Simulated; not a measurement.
# Li4Se8Ga4, PBE: a self-consistent calculation at fixed positions

Program: an electronic-structure code (development build), plane waves with its own PAW datasets. The cell is strained, with displaced atoms. It was generated, and needn't be a real material.

## Input

Lengths are in Å, energies in eV and positions fractional. Keys for the starting density, mixing and convergence are left out.

```yaml
crystal:
  lattice:
    - [6.871808, -0.13632, -0.052616]
    - [-0.164354, 8.517377, 0.114532]
    - [-0.050329, 0.090866, 6.950988]
  atoms:
    - { symbol: Li, position: [0.402902, 0.883033, 0.150591] }
    - { symbol: Li, position: [0.589817, 0.126031, 0.608679] }
    - { symbol: Li, position: [0.088786, 0.392417, 0.620605] }
    - { symbol: Li, position: [0.944946, 0.60234, 0.105242] }
    - { symbol: Se, position: [0.930079, 0.644643, 0.522347] }
    - { symbol: Se, position: [0.098356, 0.37675, 0.01168] }
    - { symbol: Se, position: [0.610579, 0.135289, 0.999273] }
    - { symbol: Se, position: [0.422994, 0.882128, 0.490159] }
    - { symbol: Se, position: [0.064455, 0.881991, 0.97114] }
    - { symbol: Se, position: [0.942628, 0.113058, 0.505806] }
    - { symbol: Se, position: [0.437519, 0.376994, 0.453293] }
    - { symbol: Se, position: [0.568978, 0.614224, 0.015488] }
    - { symbol: Ga, position: [0.083402, 0.889504, 0.60094] }
    - { symbol: Ga, position: [0.899618, 0.122622, 0.139442] }
    - { symbol: Ga, position: [0.427537, 0.38375, 0.129996] }
    - { symbol: Ga, position: [0.577482, 0.64626, 0.639553] }
kpoints:
  mp_grid: { grid: [3, 2, 3], shift: [0.5, 0.5, 0.5] }
magnetization:
  spin_polarized: false
scf:
  occupations: { method: fermi_dirac }
  lower_state_search: "off"
hamiltonian:
  pseudopotentials: { kind: paw }
  xc: pbe
basis:
  ecutwfc: 420
```

## Result

- Free energy: -59716.1156 eV per cell, -3732.2572 eV per atom (its zero depends on the PAW datasets)
- Energy extrapolated to zero smearing: -59716.1154 eV per cell
- Valence electrons: 192
- k-points at the start of the run: 9
- Spin: not polarised

Electrons near each atom are the smooth valence density's integral over a sphere (radii in Å: Li 1.40, Se 1.40, Ga 1.40). The spheres may overlap, only waves up to 11 Å⁻¹ are summed, and the values aren't ionic charges.

| Atom | Electrons |
|---|---|
| Li 1 | 2.71 |
| Li 2 | 2.71 |
| Li 3 | 2.62 |
| Li 4 | 2.71 |
| Se 5 | 15.06 |
| Se 6 | 15.08 |
| Se 7 | 15.13 |
| Se 8 | 15.10 |
| Se 9 | 15.00 |
| Se 10 | 15.14 |
| Se 11 | 15.08 |
| Se 12 | 15.07 |
| Ga 13 | 12.19 |
| Ga 14 | 12.01 |
| Ga 15 | 12.28 |
| Ga 16 | 11.75 |

Long-wave Fourier components of the smooth valence density, as the integral over the cell of the density times exp(-iG·r), in electrons:

| h k l | d, Å | Re | Im |
|---|---|---|---|
| 0 1 0 | 8.510 | 2.72 | 0.62 |
| 0 0 1 | 6.949 | -1.15 | -4.28 |
| 1 0 0 | 6.867 | 0.45 | 1.01 |
| 0 1 1 | 5.452 | -30.8 | -16.4 |
| 1 -1 0 | 5.449 | 26.0 | 1.93 |
| 0 1 -1 | 5.315 | 15.8 | -25.2 |
| 1 1 0 | 5.246 | 28.5 | 5.04 |
| 1 0 -1 | 4.919 | -0.21 | -4.40 |
| 1 0 1 | 4.850 | -3.75 | 11.9 |
| 1 -1 -1 | 4.347 | -11.0 | 14.3 |
| 0 2 0 | 4.255 | 3.67 | 0.90 |
| 1 -1 1 | 4.231 | 9.07 | 10.9 |
| 1 1 1 | 4.197 | 13.1 | 8.13 |
| 1 1 -1 | 4.176 | -7.33 | 14.5 |

This state isn't known to be the ground state.
